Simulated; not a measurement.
# CrO2Fe, a composed functional: a self-consistent calculation at fixed positions

Program: an electronic-structure code (development build), plane waves with its own PAW datasets. The cell is a known structure type with other elements put in, then strained and with its atoms displaced. It was generated, and needn't be a real material.

## Input

Lengths are in Å, energies in eV and positions fractional. Keys for the starting density, mixing and convergence are left out.

```yaml
crystal:
  lattice:
    - [2.790254, 0.039736, -0.009477]
    - [-1.360715, 2.366306, 0.056854]
    - [-0.04253, -1.466391, 5.750523]
  atoms:
    - { symbol: Cr, position: [0.52945, 0.033109, 0.509738], spin: 3.0 }
    - { symbol: O, position: [0.101728, 0.211501, 0.314749] }
    - { symbol: O, position: [0.875444, 0.771998, 0.671909] }
    - { symbol: Fe, position: [0.001496, 0.008747, 0.03052], spin: -4.0 }
kpoints:
  mp_grid: { grid: [7, 8, 3], shift: [0, 0, 0] }
magnetization:
  spin_polarized: true
scf:
  occupations: { method: fermi_dirac, width: 0.1095 }
hamiltonian:
  pseudopotentials: { kind: paw }
  xc:
    exchange: pbe
    correlation: pbe
    exx: { coeff: 0.331, omega: 0.149 }
basis:
  ecutwfc: 420
```

## Result

- Free energy: -8990.5695 eV per cell, -2247.6424 eV per atom (its zero depends on the PAW datasets)
- Energy extrapolated to zero smearing: -8990.5683 eV per cell
- Valence electrons: 42
- k-points at the start of the run: 85
- Spin: collinear
- Total spin moment of the cell: about 0.0 μB

Electrons near each atom are the smooth valence density's integral over a sphere (radii in Å: Cr 1.40, O 0.95, Fe 1.40). The spheres may overlap, only waves up to 11 Å⁻¹ are summed, and the values aren't ionic charges. The spin moments are the program's own, from other spheres that don't overlap.

| Atom | Electrons | Spin moment, μB |
|---|---|---|
| Cr 1 | 15.08 | 2.26 |
| O 2 | 6.05 | -0.01 |
| O 3 | 5.96 | 0.05 |
| Fe 4 | 16.35 | -2.73 |

Long-wave Fourier components of the smooth valence density, as its integral over the cell times exp(-iG·r), in electrons:

| h k l | d, Å | Re | Im |
|---|---|---|---|
| 0 0 1 | 5.781 | -2.88 | -2.20 |
| 0 0 2 | 2.890 | 14.0 | -5.81 |
| 1 0 0 | 2.420 | 7.74 | 1.79 |
| 1 -1 0 | 2.365 | 7.73 | 0.38 |
| 0 1 -1 | 2.348 | 7.74 | 2.51 |
| 1 0 -1 | 2.338 | 18.9 | 0.85 |
| 0 1 0 | 2.325 | 18.4 | -2.06 |
| 1 -1 1 | 2.277 | 18.4 | -1.56 |
| 1 0 1 | 2.140 | 9.50 | -4.28 |
| 1 -1 -1 | 2.110 | 9.66 | 2.83 |
| 0 1 -2 | 2.052 | 9.26 | 2.39 |
| 0 1 1 | 2.006 | -4.23 | -0.90 |
| 1 0 -2 | 1.980 | -4.81 | 3.56 |
| 1 -1 2 | 1.936 | -4.36 | -2.70 |

This state isn't known to be the ground state.
